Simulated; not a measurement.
# Re2Rb2, PBE: a self-consistent calculation at fixed positions

Program: an electronic-structure code (development build), plane waves with its own PAW datasets. The cell is a known structure type with other elements put in, at an estimated volume. It was generated, and needn't be a real material.

## Input

Lengths are in Å, energies in eV and positions fractional. Keys for the starting density, mixing and convergence are left out.

```yaml
crystal:
  lattice:
    - [3.14877678, 3.14877678, 6.29755356]
    - [6.29755356, 3.14877678, 3.14877678]
    - [3.14877678, 6.29755356, 3.14877678]
  atoms:
    - { symbol: Re, position: [0.0, 0.0, 0.0], spin: 2, spin_axis: [0.77518, 0.53666, -0.3333] }
    - { symbol: Re, position: [0.5, 0.5, 0.5], spin: 2, spin_axis: [0.36361, -0.11721, 0.92415] }
    - { symbol: Rb, position: [0.25, 0.25, 0.25] }
    - { symbol: Rb, position: [0.75, 0.75, 0.75] }
kpoints:
  mp_grid: { grid: [5, 5, 5], shift: [0.5, 0.5, 0.5] }
magnetization:
  noncollinear: true
  spin_orbit: false
scf:
  occupations: { method: fermi_dirac }
hamiltonian:
  pseudopotentials: { kind: paw }
  xc: pbe
basis:
  ecutwfc: 420
```

## Result

- Free energy: -28256.9577 eV per cell, -7064.2394 eV per atom (its zero depends on the PAW datasets)
- Energy extrapolated to zero smearing: -28256.9117 eV per cell
- Valence electrons: 48
- k-points at the start of the run: 19
- Spin: spinor wavefunctions
- Total spin moment of the cell: about (6.8, 2.5, 3.5) μB

Electrons near each atom are the smooth valence density's integral over a sphere (radii in Å: Re 1.40, Rb 1.40). The spheres may overlap, only waves up to 11 Å⁻¹ are summed, and the values aren't ionic charges. The spin moments are the program's own, under a smooth weight round each atom that overlaps its neighbours', so an atom can show some of a neighbour's spin and they needn't add up to the total.

| Atom | Electrons | Spin moment (x, y, z), μB |
|---|---|---|
| Re 1 | 13.20 | 2.22, 0.81, 1.15 |
| Re 2 | 13.20 | 2.22, 0.82, 1.15 |
| Rb 3 | 7.59 | 0.07, 0.03, 0.04 |
| Rb 4 | 7.59 | 0.07, 0.03, 0.04 |

Long-wave Fourier components of the smooth valence density, as its integral over the cell times exp(-iG·r), in electrons:

| h k l | d, Å | Re | Im |
|---|---|---|---|
| 2 2 2 | 3.636 | 9.29 | 0.00 |
| 1 0 1 | 3.636 | 9.30 | 0.00 |
| 1 1 0 | 3.636 | 9.30 | 0.00 |
| 0 1 1 | 3.636 | 9.30 | 0.00 |
| 1 1 2 | 3.149 | 25.9 | 0.00 |
| 1 2 1 | 3.149 | 25.9 | 0.00 |
| 2 1 1 | 3.149 | 25.9 | 0.00 |
| 0 1 -1 | 2.227 | 16.1 | 0.00 |
| 2 3 3 | 2.227 | 16.1 | 0.00 |
| 3 2 3 | 2.227 | 16.1 | 0.00 |
| 3 3 2 | 2.227 | 16.1 | 0.00 |
| 1 0 -1 | 2.227 | 16.1 | 0.00 |
| 1 -1 0 | 2.227 | 16.1 | 0.00 |
| 3 2 1 | 1.899 | 5.26 | 0.00 |

This state isn't known to be the ground state.
